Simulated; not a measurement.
# ZnSe, PBE: a self-consistent calculation at fixed positions

Program: an electronic-structure code (development build), plane waves with its own PAW datasets. The cell is a known structure type with other elements put in, then strained and with its atoms displaced. It was generated, and needn't be a real material.

## Input

Lengths are in Å, energies in eV and positions fractional. Keys for the starting density, mixing and convergence are left out.

```yaml
crystal:
  lattice:
    - [-0.073285, 2.642994, 2.646316]
    - [2.71044, -0.082364, 2.655396]
    - [2.707913, 2.649546, -0.079837]
  atoms:
    - { symbol: Zn, position: [0.001928, 0.006412, 0.021471] }
    - { symbol: Se, position: [0.50829, 0.488183, 0.530219] }
kpoints:
  mp_grid: { grid: [6, 6, 6], shift: [0.0, 0.5, 0.5] }
magnetization:
  spin_polarized: false
scf:
  occupations: { method: fermi_dirac }
  lower_state_search: "off"
hamiltonian:
  pseudopotentials: { kind: paw }
  xc: pbe
basis:
  ecutwfc: 420
```

## Result

- Free energy: -8788.9096 eV per cell, -4394.4548 eV per atom (its zero depends on the PAW datasets)
- Energy extrapolated to zero smearing: -8788.9003 eV per cell
- Valence electrons: 28
- k-points at the start of the run: 108
- Spin: not polarised

Electrons near each atom are the smooth valence density's integral over a sphere (radii in Å: Zn 1.40, Se 1.40). The spheres may overlap, only waves up to 11 Å⁻¹ are summed, and the values aren't ionic charges.

| Atom | Electrons |
|---|---|
| Zn 1 | 11.06 |
| Se 2 | 15.06 |

Long-wave Fourier components of the smooth valence density, as its integral over the cell times exp(-iG·r), in electrons:

| h k l | d, Å | Re | Im |
|---|---|---|---|
| 0 1 0 | 3.163 | -2.63 | -1.19 |
| 0 0 1 | 3.159 | -2.52 | 0.97 |
| 1 0 0 | 3.146 | -2.63 | 0.48 |
| 1 1 1 | 3.036 | -2.53 | 0.26 |
| 0 1 1 | 2.744 | 18.0 | -2.57 |
| 1 1 0 | 2.689 | 17.9 | -0.19 |
| 1 0 1 | 2.686 | 17.5 | -3.56 |
| 1 -1 0 | 1.947 | 13.8 | -0.77 |
| 1 0 -1 | 1.947 | 13.7 | 1.80 |
| 0 1 -1 | 1.933 | 13.4 | 2.54 |
| 1 2 1 | 1.895 | 13.3 | -2.07 |
| 1 1 2 | 1.893 | 12.7 | -4.50 |
| 2 1 1 | 1.869 | 13.0 | -2.78 |
| 1 -1 -1 | 1.669 | -0.95 | 0.48 |

This state isn't known to be the ground state.
